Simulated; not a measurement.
# F6RhMn, PBE +U: a self-consistent calculation at fixed positions

Program: an electronic-structure code (development build), plane waves with its own PAW datasets. The cell is a known structure type with other elements put in, then strained and with its atoms displaced. It was generated, and needn't be a real material.

## Input

Lengths are in Å, energies in eV and positions fractional. Keys for the starting density, mixing and convergence are left out.

```yaml
crystal:
  lattice:
    - [4.981879, 0.029609, -0.129358]
    - [-2.465297, 4.363155, 0.122426]
    - [-0.137642, -2.856497, 4.729079]
  atoms:
    - { symbol: F, position: [0.241176, 0.880357, 0.753804], spin: 0.0 }
    - { symbol: F, position: [0.87299, 0.111596, 0.75398], spin: 0.0 }
    - { symbol: F, position: [0.634907, 0.514844, 0.760017], spin: 0.0 }
    - { symbol: F, position: [0.767773, 0.118336, 0.243906], spin: 0.0 }
    - { symbol: F, position: [0.124495, 0.885904, 0.239947], spin: 0.0 }
    - { symbol: F, position: [0.348534, 0.486175, 0.244787], spin: 0.0 }
    - { symbol: Rh, position: [0.984454, 0.992506, 0.999219], spin: 1.0 }
    - { symbol: Mn, position: [0.49984, 0.996738, 0.501989], spin: 4.5 }
kpoints:
  mp_grid: { grid: [4, 5, 4], shift: [0.0, 0.0, 0.0] }
magnetization:
  spin_polarized: true
scf:
  occupations: { method: fermi_dirac }
  lower_state_search: "off"
hamiltonian:
  pseudopotentials: { kind: paw }
  xc: pbe
  hubbard:
    projectors: all-electron-ortho-atomic
    sites: [{ species: Mn, l: d, u_eff: 5.78 }]
basis:
  ecutwfc: 420
```

## Result

- Free energy: -15148.7098 eV per cell, -1893.5887 eV per atom (its zero depends on the PAW datasets)
- Energy extrapolated to zero smearing: -15148.6301 eV per cell
- Valence electrons: 74
- k-points at the start of the run: 42
- Spin: collinear
- Total spin moment of the cell: about 4.0 μB

Electrons near each atom are the smooth valence density's integral over a sphere (radii in Å: F 0.96, Rh 1.40, Mn 1.40). The spheres may overlap, only waves up to 11 Å⁻¹ are summed, and the values aren't ionic charges. The spin moments are the program's own, from other spheres that don't overlap.

| Atom | Electrons | Spin moment, μB |
|---|---|---|
| F 1 | 6.71 | -0.01 |
| F 2 | 6.79 | -0.04 |
| F 3 | 6.74 | -0.03 |
| F 4 | 6.75 | -0.03 |
| F 5 | 6.78 | -0.04 |
| F 6 | 6.73 | -0.01 |
| Rh 7 | 17.18 | -0.38 |
| Mn 8 | 14.46 | 3.97 |

Eigenvalues of the Hubbard occupation matrices (spin up; spin down):

- Mn 8 3d: 0.92 0.97 0.99 0.99 1.00; 0.02 0.03 0.03 0.07 0.08

Long-wave Fourier components of the smooth valence density, as its integral over the cell times exp(-iG·r), in electrons:

| h k l | d, Å | Re | Im |
|---|---|---|---|
| 0 0 1 | 4.762 | 2.72 | 0.23 |
| 1 -1 0 | 4.187 | 2.67 | 1.59 |
| 0 1 -1 | 4.154 | 2.49 | 0.18 |
| 1 0 0 | 4.125 | 2.83 | 0.82 |
| 0 1 0 | 3.777 | 29.4 | 0.97 |
| 1 0 -1 | 3.769 | 29.4 | 2.20 |
| 1 -1 1 | 3.595 | 29.2 | 0.18 |
| 1 -1 -1 | 2.829 | 14.6 | 0.02 |
| 0 1 -2 | 2.732 | 14.1 | 1.41 |
| 1 0 1 | 2.718 | 14.1 | 0.17 |
| 1 1 -1 | 2.531 | 5.05 | 1.25 |
| 1 -2 1 | 2.503 | 4.47 | -0.83 |
| 2 -1 0 | 2.488 | 4.70 | 1.72 |
| 1 0 -2 | 2.424 | -1.31 | 1.31 |

This state isn't known to be the ground state.
